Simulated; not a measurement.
# S2O8Mn2, PBE +U: a self-consistent calculation at fixed positions

Program: an electronic-structure code (development build), plane waves with its own PAW datasets. The cell is a slab in vacuum. It was generated, and needn't be a real material.

## Input

Lengths are in Å, energies in eV and positions fractional. Keys for the starting density, mixing and convergence are left out.

```yaml
crystal:
  lattice:
    - [8.563369, 0.0, 0.0]
    - [-1.141019, -4.778341, 0.0]
    - [0.0, 0.0, 20.01132399]
  atoms:
    - { symbol: S, position: [0.388092, 0.208519, 0.51531383] }
    - { symbol: S, position: [0.988669, 0.412825, 0.55078449] }
    - { symbol: O, position: [0.311952, 0.019553, 0.57048541] }
    - { symbol: O, position: [0.804519, 0.474874, 0.5752405] }
    - { symbol: O, position: [0.085499, 0.598915, 0.49659604] }
    - { symbol: O, position: [0.571801, 0.106758, 0.4932222] }
    - { symbol: Mn, position: [0.066736, 0.964601, 0.43958349] }
    - { symbol: Mn, position: [0.699644, 0.821514, 0.5253848] }
    - { symbol: O, position: [0.476179, 0.493929, 0.53448579] }
    - { symbol: O, position: [0.943491, 0.089044, 0.52826846] }
    - { symbol: O, position: [0.794713, 0.728443, 0.4247595] }
    - { symbol: O, position: [0.307738, 0.134597, 0.43302551] }
kpoints:
  mp_grid: { grid: [2, 4, 1], shift: [0.0, 0.5, 0.0] }
magnetization:
  spin_polarized: true
scf:
  occupations: { method: fermi_dirac }
hamiltonian:
  pseudopotentials: { kind: paw }
  xc: pbe
  hubbard:
    projectors: all-electron-ortho-atomic
    sites: [{ species: Mn, l: d, u_eff: 5.08 }]
efield:
  axis: 3
  dipole_correction: true
  amplitude: 0.019
basis:
  ecutwfc: 420
```

## Result

- Free energy: -14128.0206 eV per cell, -1177.3350 eV per atom (its zero depends on the PAW datasets)
- Energy extrapolated to zero smearing: -14127.9696 eV per cell
- Valence electrons: 90
- k-points at the start of the run: 4
- Spin: collinear
- Total spin moment of the cell: about 8.0 μB

Electrons near each atom are the smooth valence density's integral over a sphere (radii in Å: S 1.32, O 0.95, Mn 1.40). The spheres may overlap, only waves up to 11 Å⁻¹ are summed, and the values aren't ionic charges. The spin moments are the program's own, from other spheres that don't overlap.

| Atom | Electrons | Spin moment, μB |
|---|---|---|
| S 1 | 7.95 | 0.01 |
| S 2 | 7.05 | -0.03 |
| O 3 | 5.78 | 0.01 |
| O 4 | 5.54 | -0.19 |
| O 5 | 5.81 | -0.04 |
| O 6 | 5.55 | -0.27 |
| Mn 7 | 13.81 | 4.11 |
| Mn 8 | 13.81 | 4.13 |
| O 9 | 5.87 | -0.01 |
| O 10 | 5.77 | -0.04 |
| O 11 | 5.29 | -0.96 |
| O 12 | 5.56 | -0.02 |

Long-wave Fourier components of the smooth valence density, as its integral over the cell times exp(-iG·r), in electrons:

| h k l | d, Å | Re | Im |
|---|---|---|---|
| 0 0 1 | 20.011 | -84.8 | 1.36 |
| 0 0 2 | 10.006 | 70.5 | -2.84 |
| 1 0 0 | 8.329 | 8.19 | 5.65 |
| 1 0 1 | 7.690 | -10.9 | -9.66 |
| 1 0 -1 | 7.690 | -3.28 | -1.54 |
| 0 0 3 | 6.670 | -50.5 | 4.54 |
| 1 0 2 | 6.401 | 11.4 | 13.0 |
| 1 0 -2 | 6.401 | -3.07 | -1.99 |
| 1 0 3 | 5.207 | -10.0 | -15.4 |
| 1 0 -3 | 5.207 | 9.74 | 4.33 |
| 0 0 4 | 5.003 | 29.0 | -6.48 |
| 0 1 0 | 4.778 | 16.9 | 4.60 |
| 0 1 1 | 4.648 | -13.8 | -10.6 |
| 0 1 -1 | 4.648 | -18.2 | 1.81 |

This state isn't known to be the ground state.
